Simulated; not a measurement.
# Sc3Ag3Sn3, PBE: a self-consistent calculation at fixed positions

Program: an electronic-structure code (development build), plane waves with its own PAW datasets. The cell is strained, with displaced atoms. It was generated, and needn't be a real material.

## Input

Lengths are in Å, energies in eV and positions fractional. Keys for the starting density, mixing and convergence are left out.

```yaml
crystal:
  lattice:
    - [3.526224, 6.118685, 0.026618]
    - [-3.505302, 6.106606, 0.016553]
    - [0.006167, 0.015271, 4.29136]
  atoms:
    - { symbol: Sc, position: [0.549145, 0.45104, 0.55673] }
    - { symbol: Sc, position: [0.397968, 0.050434, 0.459413] }
    - { symbol: Sc, position: [0.996013, 0.567743, 0.530444] }
    - { symbol: Ag, position: [0.259743, 0.77923, 0.014201] }
    - { symbol: Ag, position: [0.788195, 0.978351, 0.011325] }
    - { symbol: Ag, position: [0.008104, 0.201687, 0.934221] }
    - { symbol: Sn, position: [0.690242, 0.652663, 0.981642] }
    - { symbol: Sn, position: [0.348299, 0.320188, 0.039283] }
    - { symbol: Sn, position: [0.010322, 0.955294, 0.528774] }
kpoints:
  mp_grid: { grid: [3, 3, 4], shift: [0.0, 0.0, 0.0] }
magnetization:
  spin_polarized: false
scf:
  occupations: { method: fermi_dirac }
  lower_state_search: "off"
hamiltonian:
  pseudopotentials: { kind: paw }
  xc: pbe
basis:
  ecutwfc: 420
```

## Result

- Free energy: -47253.4925 eV per cell, -5250.3881 eV per atom (its zero depends on the PAW datasets)
- Energy extrapolated to zero smearing: -47253.4454 eV per cell
- Valence electrons: 132
- k-points at the start of the run: 19
- Spin: not polarised

Electrons near each atom are the smooth valence density's integral over a sphere (radii in Å: Sc 1.40, Ag 1.40, Sn 1.40). The spheres may overlap, only waves up to 11 Å⁻¹ are summed, and the values aren't ionic charges.

| Atom | Electrons |
|---|---|
| Sc 1 | 9.47 |
| Sc 2 | 9.56 |
| Sc 3 | 9.56 |
| Ag 4 | 18.33 |
| Ag 5 | 18.32 |
| Ag 6 | 18.32 |
| Sn 7 | 12.52 |
| Sn 8 | 12.56 |
| Sn 9 | 12.66 |

Long-wave Fourier components of the smooth valence density, as the integral over the cell of the density times exp(-iG·r), in electrons:

| h k l | d, Å | Re | Im |
|---|---|---|---|
| 1 1 0 | 6.112 | 13.6 | 0.00 |
| 1 0 0 | 6.104 | 13.6 | -3.24 |
| 0 1 0 | 6.086 | 16.0 | 3.23 |
| 0 0 1 | 4.291 | 31.7 | 6.58 |
| 2 1 0 | 3.531 | 3.63 | -13.2 |
| 1 1 1 | 3.524 | 13.7 | 0.98 |
| 1 0 1 | 3.521 | -2.24 | 11.3 |
| 1 2 0 | 3.521 | 11.1 | 17.2 |
| 1 -1 0 | 3.516 | 18.4 | 4.36 |
| 0 1 1 | 3.509 | 11.4 | -1.45 |
| 0 1 -1 | 3.505 | 5.57 | 4.46 |
| 1 0 -1 | 3.501 | 7.01 | -5.71 |
| 1 1 -1 | 3.501 | -1.46 | -9.45 |
| 2 2 0 | 3.056 | 3.33 | -6.35 |

This state isn't known to be the ground state.
